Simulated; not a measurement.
# I3IrGe, a composed functional: a self-consistent calculation at fixed positions

Program: an electronic-structure code (development build), plane waves with its own PAW datasets. The cell is a known structure type with other elements put in, at an estimated volume. It was generated, and needn't be a real material.

## Input

Lengths are in Å, energies in eV and positions fractional. Keys for the starting density, mixing and convergence are left out.

```yaml
crystal:
  lattice:
    - [3.906791, 2.255583, 3.306156]
    - [-3.906791, 2.255583, 3.306156]
    - [0.0, -4.511175, 3.306156]
  atoms:
    - { symbol: I, position: [0.50693, 0.99874, 0.50693] }
    - { symbol: I, position: [0.50693, 0.50693, 0.99874] }
    - { symbol: I, position: [0.99874, 0.50693, 0.50693] }
    - { symbol: Ir, position: [0.01, 0.01, 0.01] }
    - { symbol: Ge, position: [0.53943, 0.53943, 0.53943] }
kpoints:
  mp_grid: { grid: [2, 2, 2], shift: [0, 0, 0] }
magnetization:
  spin_polarized: false
scf:
  occupations: { method: fermi_dirac }
hamiltonian:
  pseudopotentials: { kind: paw }
  xc:
    exchange: pbe
    correlation: pbe
    exx: { coeff: 0.135, omega: 0.313 }
basis:
  ecutwfc: 420
```

## Result

The hybrid ran on the mesh above. Its free energy and density were then corrected to a 3×3×3 mesh, by adding the change that a PBE run showed between the two meshes.

- Free energy: -38771.0672 eV per cell, -7754.2134 eV per atom (its zero depends on the PAW datasets)
- Valence electrons: 82
- k-points at the start of the run: 4
- Spin: not polarised

Electrons near each atom are the smooth valence density's integral over a sphere (radii in Å: I 1.40, Ir 1.40, Ge 1.40). The spheres may overlap, only waves up to 11 Å⁻¹ are summed, and the values aren't ionic charges.

| Atom | Electrons |
|---|---|
| I 1 | 15.10 |
| I 2 | 15.10 |
| I 3 | 15.10 |
| Ir 4 | 15.27 |
| Ge 5 | 12.88 |

Long-wave Fourier components of the smooth valence density, as its integral over the cell times exp(-iG·r), in electrons:

| h k l | d, Å | Re | Im |
|---|---|---|---|
| 0 0 1 | 5.590 | -11.8 | 3.44 |
| 0 1 0 | 5.590 | -11.8 | 3.44 |
| 1 0 0 | 5.590 | -11.8 | 3.44 |
| 0 1 1 | 4.000 | 9.45 | -6.96 |
| 1 0 1 | 4.000 | 9.45 | -6.96 |
| 1 1 0 | 4.000 | 9.45 | -6.96 |
| 0 1 -1 | 3.907 | 10.8 | 0.00 |
| 1 0 -1 | 3.907 | 10.8 | 0.00 |
| 1 -1 0 | 3.907 | 10.8 | 0.00 |
| 1 1 1 | 3.306 | 35.7 | 2.23 |
| 1 1 -1 | 3.202 | 32.7 | 0.94 |
| 1 -1 1 | 3.202 | 32.7 | 0.94 |
| 1 -1 -1 | 3.202 | 32.7 | -0.94 |
| 0 0 2 | 2.795 | 45.7 | -7.01 |

This state isn't known to be the ground state.
